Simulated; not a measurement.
# O6Hg4, r2SCAN0: a self-consistent calculation at fixed positions

Program: an electronic-structure code (development build), plane waves with its own PAW datasets. The cell is a known structure type with other elements put in, at an estimated volume. It was generated, and needn't be a real material.

## Input

Lengths are in Å, energies in eV and positions fractional. Keys for the starting density, mixing and convergence are left out.

```yaml
crystal:
  lattice:
    - [0.0, 0.0, 4.103371]
    - [0.0, -5.623693, 2.051686]
    - [6.856949, 0.0, -2.051686]
  atoms:
    - { symbol: O, position: [0.8107, 0.0, 0.0] }
    - { symbol: O, position: [0.5607, 0.5, 0.5] }
    - { symbol: O, position: [0.9391, 0.5332, 0.165] }
    - { symbol: O, position: [0.3073, 0.4668, 0.835] }
    - { symbol: O, position: [0.5241, 0.0332, 0.335] }
    - { symbol: O, position: [0.2223, 0.9668, 0.665] }
    - { symbol: Hg, position: [0.5871, 0.7342, 0.9084] }
    - { symbol: Hg, position: [0.4129, 0.2658, 0.0916] }
    - { symbol: Hg, position: [0.4287, 0.2342, 0.5916] }
    - { symbol: Hg, position: [0.0713, 0.7658, 0.4084] }
kpoints:
  mp_grid: { grid: [3, 2, 2], shift: [0, 0, 0] }
magnetization:
  spin_polarized: false
scf:
  occupations: { method: cold, width: 0.0256 }
hamiltonian:
  pseudopotentials: { kind: paw }
  xc: r2scan0
total_charge: 1
basis:
  ecutwfc: 500
```

## Result

The hybrid ran on the mesh above. Its free energy and density were then corrected to a 5×3×3 mesh, by adding the change that an r2SCAN run showed between the two meshes.

- Free energy: -58698.4816 eV per cell, -5869.8482 eV per atom (its zero depends on the PAW datasets)
- Valence electrons: 115
- k-points at the start of the run: 8
- Spin: not polarised

Electrons near each atom are the smooth valence density's integral over a sphere (radii in Å: O 0.95, Hg 1.40). The spheres may overlap, only waves up to 11 Å⁻¹ are summed, and the values aren't ionic charges.

| Atom | Electrons |
|---|---|
| O 1 | 5.50 |
| O 2 | 5.51 |
| O 3 | 5.49 |
| O 4 | 5.49 |
| O 5 | 5.49 |
| O 6 | 5.49 |
| Hg 7 | 18.51 |
| Hg 8 | 18.50 |
| Hg 9 | 18.50 |
| Hg 10 | 18.51 |

Long-wave Fourier components of the smooth valence density, as its integral over the cell times exp(-iG·r), in electrons:

| h k l | d, Å | Re | Im |
|---|---|---|---|
| 0 1 1 | 4.348 | -5.04 | 0.01 |
| 0 1 -1 | 4.348 | -5.03 | 0.00 |
| 1 0 0 | 3.711 | -28.3 | -12.8 |
| 1 0 -1 | 3.711 | -12.8 | 28.4 |
| 1 1 0 | 3.711 | -12.8 | 28.3 |
| 1 1 -1 | 3.711 | -28.4 | -12.8 |
| 0 0 2 | 3.429 | 22.5 | 0.01 |
| 1 0 1 | 2.947 | -6.51 | -0.51 |
| 1 0 -2 | 2.947 | 0.51 | -6.50 |
| 1 1 1 | 2.947 | 0.51 | -6.51 |
| 1 1 -2 | 2.947 | -6.50 | -0.51 |
| 0 1 2 | 2.927 | -40.9 | 0.00 |
| 0 1 -2 | 2.927 | 40.9 | 0.01 |
| 0 2 0 | 2.812 | -22.1 | 0.00 |

This state isn't known to be the ground state.
